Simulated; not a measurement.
# Yb2BaNiO5, PBE: a self-consistent calculation at fixed positions

Program: an electronic-structure code (development build), plane waves with its own PAW datasets. The cell is a known structure type with other elements put in, at an estimated volume. It was generated, and needn't be a real material.

## Input

Lengths are in Å, energies in eV and positions fractional. Keys for the starting density, mixing and convergence are left out.

```yaml
crystal:
  lattice:
    - [0.0, 5.64098, 0.0]
    - [3.688905, 0.0, 0.0]
    - [1.844452, 2.82049, -5.550539]
  atoms:
    - { symbol: Yb, position: [0.2027, 0.2027, 0.5946] }
    - { symbol: Yb, position: [0.7973, 0.7973, 0.4054] }
    - { symbol: Ba, position: [0.5, 0.0, 0.0] }
    - { symbol: Ni, position: [0.0, 0.5, 0.0] }
    - { symbol: O, position: [0.3883, 0.6486, 0.7028] }
    - { symbol: O, position: [0.9089, 0.6486, 0.7028] }
    - { symbol: O, position: [0.6117, 0.3514, 0.2972] }
    - { symbol: O, position: [0.0911, 0.3514, 0.2972] }
    - { symbol: O, position: [0.0, 0.0, 0.0] }
kpoints:
  mp_grid: { grid: [4, 5, 3], shift: [0.5, 0.0, 0.0] }
magnetization:
  spin_polarized: false
scf:
  occupations: { method: fermi_dirac }
  lower_state_search: "off"
hamiltonian:
  pseudopotentials: { kind: paw }
  xc: pbe
basis:
  ecutwfc: 420
```

## Result

- Free energy: -42225.3868 eV per cell, -4691.7096 eV per atom (its zero depends on the PAW datasets)
- Energy extrapolated to zero smearing: -42225.1450 eV per cell
- Valence electrons: 106
- k-points at the start of the run: 30
- Spin: not polarised

Electrons near each atom are the smooth valence density's integral over a sphere (radii in Å: Yb 1.40, Ba 1.40, Ni 1.38, O 0.95). The spheres may overlap, only waves up to 11 Å⁻¹ are summed, and the values aren't ionic charges.

| Atom | Electrons |
|---|---|
| Yb 1 | 22.28 |
| Yb 2 | 22.28 |
| Ba 3 | 7.41 |
| Ni 4 | 18.30 |
| O 5 | 5.67 |
| O 6 | 5.67 |
| O 7 | 5.67 |
| O 8 | 5.67 |
| O 9 | 5.81 |

Long-wave Fourier components of the smooth valence density, as its integral over the cell times exp(-iG·r), in electrons:

| h k l | d, Å | Re | Im |
|---|---|---|---|
| 0 0 1 | 5.551 | -12.4 | 0.00 |
| 1 0 0 | 5.029 | 27.8 | 0.00 |
| 1 0 1 | 5.029 | 27.8 | 0.00 |
| 0 1 1 | 3.501 | -6.38 | 0.00 |
| 0 1 0 | 3.501 | -6.38 | 0.00 |
| 1 0 2 | 3.094 | -12.6 | 0.00 |
| 1 0 -1 | 3.094 | -12.6 | 0.00 |
| 1 1 1 | 3.087 | 19.6 | 0.00 |
| 1 -1 0 | 3.087 | 19.6 | 0.00 |
| 2 0 1 | 2.821 | 34.7 | 0.00 |
| 0 0 2 | 2.775 | 17.6 | 0.00 |
| 1 1 0 | 2.698 | -36.5 | 0.00 |
| 1 1 2 | 2.698 | -36.5 | 0.00 |
| 1 -1 1 | 2.698 | -36.5 | 0.00 |

This state isn't known to be the ground state.
